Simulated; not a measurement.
# Tl2Cd2Br2S4, PBE: a self-consistent calculation at fixed positions

Program: an electronic-structure code (development build), plane waves with its own PAW datasets. The cell is a known structure type with other elements put in, at an estimated volume. It was generated, and needn't be a real material.

## Input

Lengths are in Å, energies in eV and positions fractional. Keys for the starting density, mixing and convergence are left out.

```yaml
crystal:
  lattice:
    - [0.0, 3.957376, 0.0]
    - [6.400158, -1.978688, 0.0]
    - [0.176533, 0.0, -9.451865]
  atoms:
    - { symbol: Tl, position: [0.28313, 0.56626, 0.30409] }
    - { symbol: Tl, position: [0.71687, 0.43374, 0.69591] }
    - { symbol: Cd, position: [0.0, 0.0, 0.5] }
    - { symbol: Cd, position: [0.0, 0.0, 0.0] }
    - { symbol: Br, position: [0.63792, 0.27584, 0.0724] }
    - { symbol: Br, position: [0.36208, 0.72416, 0.9276] }
    - { symbol: S, position: [0.9196, 0.8392, 0.2559] }
    - { symbol: S, position: [0.0804, 0.1608, 0.7441] }
    - { symbol: S, position: [0.3567, 0.7134, 0.5534] }
    - { symbol: S, position: [0.6433, 0.2866, 0.4466] }
kpoints:
  mp_grid: { grid: [5, 3, 2], shift: [0.5, 0.5, 0.5] }
magnetization:
  spin_polarized: false
scf:
  occupations: { method: gaussian, width: 0.0143 }
  lower_state_search: "off"
hamiltonian:
  pseudopotentials: { kind: paw }
  xc: pbe
basis:
  ecutwfc: 420
```

## Result

- Free energy: -48574.1190 eV per cell, -4857.4119 eV per atom (its zero depends on the PAW datasets)
- Energy extrapolated to zero smearing: -48574.1190 eV per cell
- Valence electrons: 104
- k-points at the start of the run: 15
- Spin: not polarised

Electrons near each atom are the smooth valence density's integral over a sphere (radii in Å: Tl 1.40, Cd 1.40, Br 1.40, S 1.32). The spheres may overlap, only waves up to 11 Å⁻¹ are summed, and the values aren't ionic charges.

| Atom | Electrons |
|---|---|
| Tl 1 | 11.17 |
| Tl 2 | 11.17 |
| Cd 3 | 18.71 |
| Cd 4 | 18.67 |
| Br 5 | 6.07 |
| Br 6 | 6.07 |
| S 7 | 5.26 |
| S 8 | 5.26 |
| S 9 | 5.24 |
| S 10 | 5.24 |

Long-wave Fourier components of the smooth valence density, as its integral over the cell times exp(-iG·r), in electrons:

| h k l | d, Å | Re | Im |
|---|---|---|---|
| 0 0 1 | 9.452 | -7.33 | 0.00 |
| 0 1 0 | 6.399 | 17.1 | 0.00 |
| 0 1 1 | 5.345 | 14.6 | 0.00 |
| 0 1 -1 | 5.253 | -1.53 | 0.00 |
| 0 0 2 | 4.726 | 22.5 | 0.00 |
| 0 1 2 | 3.836 | 30.1 | 0.00 |
| 1 0 0 | 3.781 | 23.6 | 0.00 |
| 1 -1 0 | 3.781 | 23.5 | 0.00 |
| 0 1 -2 | 3.768 | 43.1 | 0.00 |
| 1 0 1 | 3.517 | -6.79 | 0.00 |
| 1 -1 -1 | 3.517 | -6.79 | 0.00 |
| 1 0 -1 | 3.504 | 7.70 | 0.00 |
| 1 -1 1 | 3.504 | 7.70 | 0.00 |
| 0 2 0 | 3.200 | 23.9 | 0.00 |

This state isn't known to be the ground state.
